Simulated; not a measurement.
# K2Se4Nb2, PBE with spin-orbit coupling: a self-consistent calculation at fixed positions

Program: an electronic-structure code (development build), plane waves with its own PAW datasets. The cell matches entry 1538427 of the Crystallography Open Database, at 0.970 times its volume per atom.

## Input

Lengths are in Å, energies in eV and positions fractional. Keys for the starting density, mixing and convergence are left out.

```yaml
crystal:
  lattice:
    - [3.445136, 0.0, 0.0]
    - [-1.722568, 2.983577, 0.0]
    - [0.0, 0.0, 16.869288]
  atoms:
    - { symbol: K, position: [0.0, 0.0, 0.0] }
    - { symbol: K, position: [0.0, 0.0, 0.5] }
    - { symbol: Se, position: [0.3333, 0.6667, 0.152] }
    - { symbol: Se, position: [0.6666, 0.3333, 0.652] }
    - { symbol: Se, position: [0.3333, 0.6667, 0.348] }
    - { symbol: Se, position: [0.6667, 0.3334, 0.848] }
    - { symbol: Nb, position: [0.0, 0.0, 0.25], spin: 1, spin_axis: [0.0, 0.0, 1.0] }
    - { symbol: Nb, position: [0.0, 0.0, 0.75], spin: 1, spin_axis: [0.0, 0.0, 1.0] }
kpoints:
  mp_grid: { grid: [6, 6, 1], shift: [0.0, 0.0, 0.0] }
magnetization:
  noncollinear: true
  spin_orbit: true
scf:
  occupations: { method: fermi_dirac, width: 0.0551 }
hamiltonian:
  pseudopotentials: { kind: paw_fr }
  xc: pbe
basis:
  ecutwfc: 420
```

## Result

- Free energy: -34066.7261 eV per cell, -4258.3408 eV per atom (its zero depends on the PAW datasets)
- Energy extrapolated to zero smearing: -34066.7259 eV per cell
- Valence electrons: 108
- k-points at the start of the run: 21
- Spin: spinor wavefunctions, with every site's spin moment under 0.01 μB

Electrons near each atom are the smooth valence density's integral over a sphere (radii in Å: K 1.40, Se 1.40, Nb 1.40). The spheres may overlap, only waves up to 11 Å⁻¹ are summed, and the values aren't ionic charges.

| Atom | Electrons |
|---|---|
| K 1 | 7.92 |
| K 2 | 7.92 |
| Se 3 | 15.26 |
| Se 4 | 15.26 |
| Se 5 | 15.26 |
| Se 6 | 15.26 |
| Nb 7 | 11.50 |
| Nb 8 | 11.50 |

Long-wave Fourier components of the smooth valence density, as its integral over the cell times exp(-iG·r), in electrons:

| h k l | d, Å | Re | Im |
|---|---|---|---|
| 0 0 2 | 8.435 | -27.7 | 0.00 |
| 0 0 4 | 4.217 | -9.81 | 0.00 |
| 0 1 0 | 2.984 | 1.79 | 0.00 |
| 1 0 0 | 2.984 | 1.79 | 0.00 |
| 1 -1 0 | 2.984 | 1.78 | -0.01 |
| 0 1 1 | 2.938 | 30.4 | 0.00 |
| 0 1 -1 | 2.938 | -30.4 | 0.01 |
| 1 0 1 | 2.938 | -30.4 | 0.00 |
| 1 0 -1 | 2.938 | 30.4 | 0.01 |
| 1 -1 1 | 2.938 | 30.4 | 0.01 |
| 1 -1 -1 | 2.938 | -30.4 | -0.01 |
| 0 1 2 | 2.813 | 3.90 | -0.01 |
| 0 1 -2 | 2.813 | 3.91 | 0.00 |
| 1 0 2 | 2.813 | 3.90 | 0.01 |

This state isn't known to be the ground state.
